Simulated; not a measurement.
# Fe2Cl5, a composed functional: a self-consistent calculation at fixed positions

Program: an electronic-structure code (development build), plane waves with its own PAW datasets. The cell is a crystal's, with a point defect. It was generated, and needn't be a real material.

## Input

Lengths are in Å, energies in eV and positions fractional. Keys for the starting density, mixing and convergence are left out.

```yaml
crystal:
  lattice:
    - [5.659672, 3.274289, -0.003539]
    - [-1.883829, 3.269563, -0.002821]
    - [1.885974, 1.085812, 6.129525]
  atoms:
    - { symbol: Fe, position: [0.98848, 0.984409, 0.983998], spin: 4.0 }
    - { symbol: Fe, position: [0.487248, 0.588987, 0.997505], spin: 4.0 }
    - { symbol: Cl, position: [0.432781, 0.907935, 0.731898] }
    - { symbol: Cl, position: [0.89079, 0.555073, 0.782566] }
    - { symbol: Cl, position: [0.155353, 0.494585, 0.241376] }
    - { symbol: Cl, position: [0.629726, 0.068327, 0.260824] }
    - { symbol: Cl, position: [0.815017, 0.080622, 0.492596] }
kpoints:
  mp_grid: { grid: [3, 5, 3], shift: [0.0, 0.5, 0.5] }
magnetization:
  spin_polarized: true
scf:
  occupations: { method: fermi_dirac, width: 0.0313 }
hamiltonian:
  pseudopotentials: { kind: paw }
  xc: { exchange: r2scan, correlation: pbe }
basis:
  ecutwfc: 500
```

## Result

- Free energy: -14391.1839 eV per cell, -2055.8834 eV per atom (its zero depends on the PAW datasets)
- Energy extrapolated to zero smearing: -14391.1839 eV per cell
- Valence electrons: 67
- k-points at the start of the run: 23
- Spin: collinear
- Total spin moment of the cell: about 7.0 μB

Electrons near each atom are the smooth valence density's integral over a sphere (radii in Å: Fe 1.40, Cl 1.28). The spheres may overlap, only waves up to 11 Å⁻¹ are summed, and the values aren't ionic charges. The spin moments are the program's own, from other spheres that don't overlap.

| Atom | Electrons | Spin moment, μB |
|---|---|---|
| Fe 1 | 14.84 | 3.48 |
| Fe 2 | 15.12 | 3.38 |
| Cl 3 | 6.31 | 0.10 |
| Cl 4 | 6.30 | 0.06 |
| Cl 5 | 6.27 | 0.07 |
| Cl 6 | 6.27 | -0.13 |
| Cl 7 | 6.26 | -0.35 |

Long-wave Fourier components of the smooth valence density, as its integral over the cell times exp(-iG·r), in electrons:

| h k l | d, Å | Re | Im |
|---|---|---|---|
| 1 0 0 | 6.163 | 0.78 | 5.98 |
| 0 0 1 | 6.131 | 23.1 | 1.25 |
| 1 0 1 | 5.326 | -2.10 | -3.98 |
| 0 1 0 | 3.773 | 4.79 | 7.81 |
| 1 0 -1 | 3.763 | 0.98 | -4.62 |
| 1 1 0 | 3.221 | 15.8 | 1.10 |
| 2 0 1 | 3.218 | 11.4 | 7.74 |
| 0 1 -1 | 3.216 | 2.18 | 8.45 |
| 1 -1 0 | 3.215 | 9.35 | 12.4 |
| 0 1 1 | 3.211 | -8.48 | 10.2 |
| 1 0 2 | 3.204 | 0.00 | 6.74 |
| 2 0 0 | 3.082 | 21.5 | 5.57 |
| 1 1 1 | 3.080 | 28.4 | -6.32 |
| 1 -1 1 | 3.078 | 27.9 | 3.52 |

This state isn't known to be the ground state.
